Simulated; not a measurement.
# Pb2Pd2O4, r2SCAN: a self-consistent calculation at fixed positions

Program: an electronic-structure code (development build), plane waves with its own PAW datasets. The cell matches entry 2002191 of the Crystallography Open Database, at 0.983 times its volume per atom.

## Input

Lengths are in Å, energies in eV and positions fractional. Keys for the starting density, mixing and convergence are left out.

```yaml
crystal:
  lattice:
    - [0.0, 0.0, 4.63333]
    - [4.70293, -2.715867, 2.316665]
    - [4.70293, 2.715867, -2.316665]
  atoms:
    - { symbol: Pb, position: [0.0247, 0.75, 0.25] }
    - { symbol: Pb, position: [0.9753, 0.25, 0.75] }
    - { symbol: Pd, position: [0.5, 0.0, 0.5] }
    - { symbol: Pd, position: [0.5, 0.5, 0.0] }
    - { symbol: O, position: [0.0, 0.354, 0.354] }
    - { symbol: O, position: [0.5, 0.146, 0.146] }
    - { symbol: O, position: [0.0, 0.646, 0.646] }
    - { symbol: O, position: [0.5, 0.854, 0.854] }
kpoints:
  mp_grid: { grid: [5, 4, 4], shift: [0.0, 0.0, 0.0] }
magnetization:
  spin_polarized: false
scf:
  occupations: { method: gaussian, width: 0.0224 }
  lower_state_search: "off"
hamiltonian:
  pseudopotentials: { kind: paw }
  xc: r2scan
basis:
  ecutwfc: 500
```

## Result

- Free energy: -40084.5441 eV per cell, -5010.5680 eV per atom (its zero depends on the PAW datasets)
- Energy extrapolated to zero smearing: -40084.5441 eV per cell
- Valence electrons: 88
- k-points at the start of the run: 27
- Spin: not polarised

Electrons near each atom are the smooth valence density's integral over a sphere (radii in Å: Pb 1.40, Pd 1.40, O 0.95). The spheres may overlap, only waves up to 11 Å⁻¹ are summed, and the values aren't ionic charges.

| Atom | Electrons |
|---|---|
| Pb 1 | 12.00 |
| Pb 2 | 12.00 |
| Pd 3 | 17.54 |
| Pd 4 | 17.54 |
| O 5 | 5.69 |
| O 6 | 5.69 |
| O 7 | 5.69 |
| O 8 | 5.69 |

Long-wave Fourier components of the smooth valence density, as the integral over the cell of the density times exp(-iG·r), in electrons:

| h k l | d, Å | Re | Im |
|---|---|---|---|
| 0 1 1 | 4.703 | -14.4 | 0.00 |
| 1 0 -1 | 4.156 | -9.39 | 0.00 |
| 1 1 0 | 4.156 | -9.39 | 0.00 |
| 1 0 0 | 3.525 | -8.78 | 0.00 |
| 1 1 -1 | 3.525 | 8.78 | 0.00 |
| 1 0 -2 | 2.821 | -35.8 | 0.00 |
| 1 1 1 | 2.821 | 35.8 | 0.00 |
| 1 2 0 | 2.821 | -35.8 | 0.00 |
| 1 -1 -1 | 2.821 | 35.8 | 0.00 |
| 0 1 -1 | 2.716 | -18.2 | 0.00 |
| 1 -1 -2 | 2.597 | 16.7 | 0.00 |
| 1 2 1 | 2.597 | 16.7 | 0.00 |
| 0 0 2 | 2.352 | 3.51 | 0.00 |
| 0 2 0 | 2.352 | 3.51 | 0.00 |

This state isn't known to be the ground state.
